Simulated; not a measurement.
# GaHGeCa, PBE: a self-consistent calculation at fixed positions

Program: an electronic-structure code (development build), plane waves with its own PAW datasets. The cell is strained, with displaced atoms. It was generated, and needn't be a real material.

## Input

Lengths are in Å, energies in eV and positions fractional. Keys for the starting density, mixing and convergence are left out.

```yaml
crystal:
  lattice:
    - [2.147122, 3.7284, 0.001345]
    - [-1.98538, 3.635018, -0.021244]
    - [0.026118, -0.013284, 4.7921]
  atoms:
    - { symbol: Ga, position: [0.641613, 0.675008, 0.568756] }
    - { symbol: H, position: [0.699984, 0.684017, 0.923965] }
    - { symbol: Ge, position: [0.353876, 0.327478, 0.446191] }
    - { symbol: Ca, position: [0.971167, 0.031387, 0.009145] }
kpoints:
  mp_grid: { grid: [5, 5, 4], shift: [0.5, 0.0, 0.5] }
magnetization:
  spin_polarized: false
scf:
  occupations: { method: fermi_dirac, width: 0.064 }
  lower_state_search: "off"
hamiltonian:
  pseudopotentials: { kind: paw }
  xc: pbe
basis:
  ecutwfc: 420
```

## Result

- Free energy: -9912.2609 eV per cell, -2478.0652 eV per atom (its zero depends on the PAW datasets)
- Energy extrapolated to zero smearing: -9912.2608 eV per cell
- Valence electrons: 38
- k-points at the start of the run: 50
- Spin: not polarised

Electrons near each atom are the smooth valence density's integral over a sphere (radii in Å: Ga 1.40, H 0.66, Ge 1.40, Ca 1.40). The spheres may overlap, only waves up to 11 Å⁻¹ are summed, and the values aren't ionic charges.

| Atom | Electrons |
|---|---|
| Ga 1 | 12.28 |
| H 2 | 0.67 |
| Ge 3 | 13.09 |
| Ca 4 | 8.41 |

Long-wave Fourier components of the smooth valence density, as its integral over the cell times exp(-iG·r), in electrons:

| h k l | d, Å | Re | Im |
|---|---|---|---|
| 0 0 1 | 4.792 | -12.9 | 0.62 |
| 1 1 0 | 3.679 | -2.77 | 0.07 |
| 1 0 0 | 3.671 | -6.77 | 1.15 |
| 0 1 0 | 3.534 | -3.62 | -1.15 |
| 1 1 -1 | 2.926 | 5.51 | -0.50 |
| 1 0 1 | 2.924 | 10.1 | 1.60 |
| 1 1 1 | 2.910 | 18.5 | -1.98 |
| 1 0 -1 | 2.905 | 21.3 | 3.22 |
| 0 1 -1 | 2.861 | 19.2 | 0.84 |
| 0 1 1 | 2.828 | 6.29 | -0.44 |
| 0 0 2 | 2.396 | 16.5 | -0.85 |
| 2 1 0 | 2.151 | 18.9 | 0.60 |
| 1 2 0 | 2.069 | 18.6 | -1.04 |
| 1 -1 0 | 2.065 | 18.3 | 1.58 |

This state isn't known to be the ground state.
